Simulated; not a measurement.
# NCH5, PBE: a self-consistent calculation at fixed positions

Program: an electronic-structure code (development build), plane waves with its own PAW datasets. The system is an isolated atom, molecule or cluster in a periodic box.

## Input

Lengths are in Å, energies in eV and positions fractional. Keys for the starting density, mixing and convergence are left out.

```yaml
crystal:
  lattice:
    - [10.437805, 0.0, 0.0]
    - [0.0, 9.85144, 0.0]
    - [0.0, 0.0, 9.59518]
  atoms:
    - { symbol: "N", position: [0.560154615, 0.439658759, 0.521430637], spin: 0.5 }
    - { symbol: C, position: [0.444362856, 0.512487224, 0.463285201], spin: 0.5 }
    - { symbol: H, position: [0.618187103, 0.514471673, 0.550265722], spin: 0.0 }
    - { symbol: H, position: [0.524514988, 0.397715727, 0.610286764], spin: 0.0 }
    - { symbol: H, position: [0.47666955, 0.602284273, 0.407245811], spin: 0.0 }
    - { symbol: H, position: [0.399807974, 0.447847339, 0.389713236], spin: 0.0 }
    - { symbol: H, position: [0.381812897, 0.545187511, 0.539535757], spin: 0.0 }
kpoints:
  mp_grid: { grid: [1, 1, 1], shift: [0.0, 0.0, 0.0] }
magnetization:
  spin_polarized: true
scf:
  occupations: { method: gaussian, width: 0.0117 }
hamiltonian:
  pseudopotentials: { kind: paw }
  xc: pbe
basis:
  ecutwfc: 420
total_charge: -1
```

## Result

- Free energy: -716.6001 eV per cell, -102.3714 eV per atom (its zero depends on the PAW datasets)
- Energy extrapolated to zero smearing: -716.6001 eV per cell
- Valence electrons: 15
- k-points at the start of the run: 1
- Spin: collinear, with every site's spin moment under 0.01 μB

Electrons near each atom are the smooth valence density's integral over a sphere (radii in Å: N 1.02, C 1.06, H 0.66). The spheres may overlap, only waves up to 11 Å⁻¹ are summed, and the values aren't ionic charges.

| Atom | Electrons |
|---|---|
| N 1 | 5.43 |
| C 2 | 4.73 |
| H 3 | 1.02 |
| H 4 | 0.97 |
| H 5 | 0.89 |
| H 6 | 0.92 |
| H 7 | 0.96 |

Long-wave Fourier components of the smooth valence density, as its integral over the cell times exp(-iG·r), in electrons:

| h k l | d, Å | Re | Im |
|---|---|---|---|
| 1 0 0 | 10.438 | -12.2 | -0.04 |
| 0 1 0 | 9.851 | -12.6 | -1.49 |
| 0 0 1 | 9.595 | -12.6 | -0.24 |
| 1 1 0 | 7.164 | 11.8 | 1.48 |
| 1 -1 0 | 7.164 | 9.98 | -1.29 |
| 1 0 1 | 7.064 | 9.94 | 0.17 |
| 1 0 -1 | 7.064 | 12.0 | -0.42 |
| 0 1 1 | 6.874 | 11.9 | 1.71 |
| 0 1 -1 | 6.874 | 10.7 | 1.09 |
| 1 1 1 | 5.741 | -10.4 | -1.37 |
| 1 1 -1 | 5.741 | -11.1 | -1.11 |
| 1 -1 1 | 5.741 | -7.41 | 0.81 |
| 1 -1 -1 | 5.741 | -10.5 | 1.77 |
| 2 0 0 | 5.219 | 7.77 | -0.14 |

This state isn't known to be the ground state.
